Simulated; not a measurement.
# Cl17Os4, PBE: a self-consistent calculation at fixed positions

Program: an electronic-structure code (development build), plane waves with its own PAW datasets. The cell is a crystal's, with a point defect. It was generated, and needn't be a real material.

## Input

Lengths are in Å, energies in eV and positions fractional. Keys for the starting density, mixing and convergence are left out.

```yaml
crystal:
  lattice:
    - [8.051416, 8.51958, -0.024847]
    - [3.998872, -4.223609, -3.604392]
    - [-3.987968, 4.234474, -3.604954]
  atoms:
    - { symbol: Cl, position: [0.097806, 0.158302, 0.340493] }
    - { symbol: Cl, position: [0.088185, 0.661792, 0.843404] }
    - { symbol: Cl, position: [0.591363, 0.152351, 0.343967] }
    - { symbol: Cl, position: [0.593153, 0.656348, 0.848624] }
    - { symbol: Cl, position: [0.397231, 0.347936, 0.153774] }
    - { symbol: Cl, position: [0.404378, 0.845841, 0.652149] }
    - { symbol: Cl, position: [0.901955, 0.34512, 0.152986] }
    - { symbol: Cl, position: [0.904976, 0.837561, 0.658475] }
    - { symbol: Os, position: [0.001249, 0.004809, 0.006307] }
    - { symbol: Os, position: [0.993135, 0.490473, 0.504262] }
    - { symbol: Os, position: [0.501767, 0.998994, 0.999164] }
    - { symbol: Os, position: [0.501659, 0.497902, 0.49904] }
    - { symbol: Cl, position: [0.146769, 0.649052, 0.363966] }
    - { symbol: Cl, position: [0.142629, 0.150612, 0.858854] }
    - { symbol: Cl, position: [0.640416, 0.636681, 0.358517] }
    - { symbol: Cl, position: [0.643629, 0.136988, 0.855813] }
    - { symbol: Cl, position: [0.358939, 0.861381, 0.146556] }
    - { symbol: Cl, position: [0.353596, 0.349986, 0.638593] }
    - { symbol: Cl, position: [0.868226, 0.843723, 0.143687] }
    - { symbol: Cl, position: [0.854519, 0.358006, 0.634753] }
    - { symbol: Cl, position: [0.172356, 0.842977, 0.180353] }
kpoints:
  mp_grid: { grid: [2, 3, 3], shift: [0.0, 0.0, 0.5] }
magnetization:
  spin_polarized: false
scf:
  occupations: { method: fermi_dirac }
  lower_state_search: "off"
hamiltonian:
  pseudopotentials: { kind: paw }
  xc: pbe
basis:
  ecutwfc: 420
```

## Result

- Free energy: -63890.8781 eV per cell, -3042.4228 eV per atom (its zero depends on the PAW datasets)
- Energy extrapolated to zero smearing: -63890.4667 eV per cell
- Valence electrons: 183
- k-points at the start of the run: 10
- Spin: not polarised

Electrons near each atom are the smooth valence density's integral over a sphere (radii in Å: Cl 1.28, Os 1.40). The spheres may overlap, only waves up to 11 Å⁻¹ are summed, and the values aren't ionic charges.

| Atom | Electrons |
|---|---|
| Cl 1 | 6.43 |
| Cl 2 | 6.37 |
| Cl 3 | 6.25 |
| Cl 4 | 6.24 |
| Cl 5 | 6.19 |
| Cl 6 | 6.22 |
| Cl 7 | 6.23 |
| Cl 8 | 6.24 |
| Os 9 | 14.89 |
| Os 10 | 14.92 |
| Os 11 | 14.83 |
| Os 12 | 14.78 |
| Cl 13 | 6.25 |
| Cl 14 | 6.21 |
| Cl 15 | 6.24 |
| Cl 16 | 6.22 |
| Cl 17 | 6.31 |
| Cl 18 | 6.19 |
| Cl 19 | 6.24 |
| Cl 20 | 6.29 |
| Cl 21 | 6.49 |

Long-wave Fourier components of the smooth valence density, as its integral over the cell times exp(-iG·r), in electrons:

| h k l | d, Å | Re | Im |
|---|---|---|---|
| 1 0 0 | 11.703 | 3.32 | -5.61 |
| 0 1 0 | 6.126 | 2.99 | 3.79 |
| 0 0 1 | 6.125 | 2.12 | -5.61 |
| 2 0 0 | 5.851 | 57.4 | -3.66 |
| 0 1 -1 | 5.807 | 57.7 | 5.84 |
| 1 0 1 | 5.503 | -3.31 | -4.68 |
| 1 -1 0 | 5.487 | -2.46 | -5.69 |
| 1 1 0 | 5.369 | 4.31 | -2.35 |
| 1 0 -1 | 5.353 | 6.58 | -0.17 |
| 1 -1 1 | 5.324 | -4.77 | 0.03 |
| 1 1 -1 | 5.088 | 3.00 | 7.12 |
| 2 0 1 | 4.304 | -3.33 | -0.64 |
| 2 -1 0 | 4.288 | -3.72 | -2.48 |
| 2 -1 1 | 4.244 | 55.7 | 1.27 |

This state isn't known to be the ground state.
